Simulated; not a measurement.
# NPr, B3LYP: a self-consistent calculation at fixed positions

Program: an electronic-structure code (development build), plane waves with its own PAW datasets. The cell is a known structure type with other elements put in, at an estimated volume. It was generated, and needn't be a real material.

## Input

Lengths are in Å, energies in eV and positions fractional. Keys for the starting density, mixing and convergence are left out.

```yaml
crystal:
  lattice:
    - [0.0, 2.516645, 2.516645]
    - [2.516645, 0.0, 2.516645]
    - [2.516645, 2.516645, 0.0]
  atoms:
    - { symbol: "N", position: [0.0, 0.0, 0.0] }
    - { symbol: Pr, position: [0.5, 0.5, 0.5], spin: 2.0 }
kpoints:
  mp_grid: { grid: [6, 6, 6], shift: [0, 0, 0] }
magnetization:
  spin_polarized: true
scf:
  occupations: { method: fermi_dirac, width: 0.1283 }
hamiltonian:
  pseudopotentials: { kind: paw }
  xc: b3lyp
basis:
  ecutwfc: 420
```

## Result

- Free energy: -7337.4676 eV per cell, -3668.7338 eV per atom (its zero depends on the PAW datasets)
- Energy extrapolated to zero smearing: -7337.4647 eV per cell
- Valence electrons: 18
- k-points at the start of the run: 16
- Spin: collinear
- Total spin moment of the cell: about 2.0 μB

Electrons near each atom are the smooth valence density's integral over a sphere (radii in Å: N 1.02, Pr 1.40). The spheres may overlap, only waves up to 11 Å⁻¹ are summed, and the values aren't ionic charges. The spin moments are the program's own, from other spheres that don't overlap.

| Atom | Electrons | Spin moment, μB |
|---|---|---|
| N 1 | 4.90 | -0.07 |
| Pr 2 | 10.54 | 1.91 |

Long-wave Fourier components of the smooth valence density, as its integral over the cell times exp(-iG·r), in electrons:

| h k l | d, Å | Re | Im |
|---|---|---|---|
| 0 0 1 | 2.906 | -1.90 | 0.00 |
| 0 1 0 | 2.906 | -1.93 | 0.00 |
| 1 0 0 | 2.906 | -1.90 | 0.00 |
| 1 1 1 | 2.906 | -1.90 | 0.00 |
| 0 1 1 | 2.517 | 7.28 | 0.00 |
| 1 0 1 | 2.517 | 7.28 | 0.00 |
| 1 1 0 | 2.517 | 7.28 | 0.00 |
| 0 1 -1 | 1.780 | 3.17 | 0.00 |
| 1 0 -1 | 1.780 | 3.14 | 0.00 |
| 1 1 2 | 1.780 | 3.14 | 0.00 |
| 1 2 1 | 1.780 | 3.17 | 0.00 |
| 1 -1 0 | 1.780 | 3.17 | 0.00 |
| 2 1 1 | 1.780 | 3.14 | 0.00 |
| 0 1 2 | 1.518 | 0.39 | 0.00 |

A later search on this cell and these settings reached a lower state, so the state above isn't the ground state. A hybrid can settle in a wrong state on a partly filled d or f shell, so these values are doubtful.
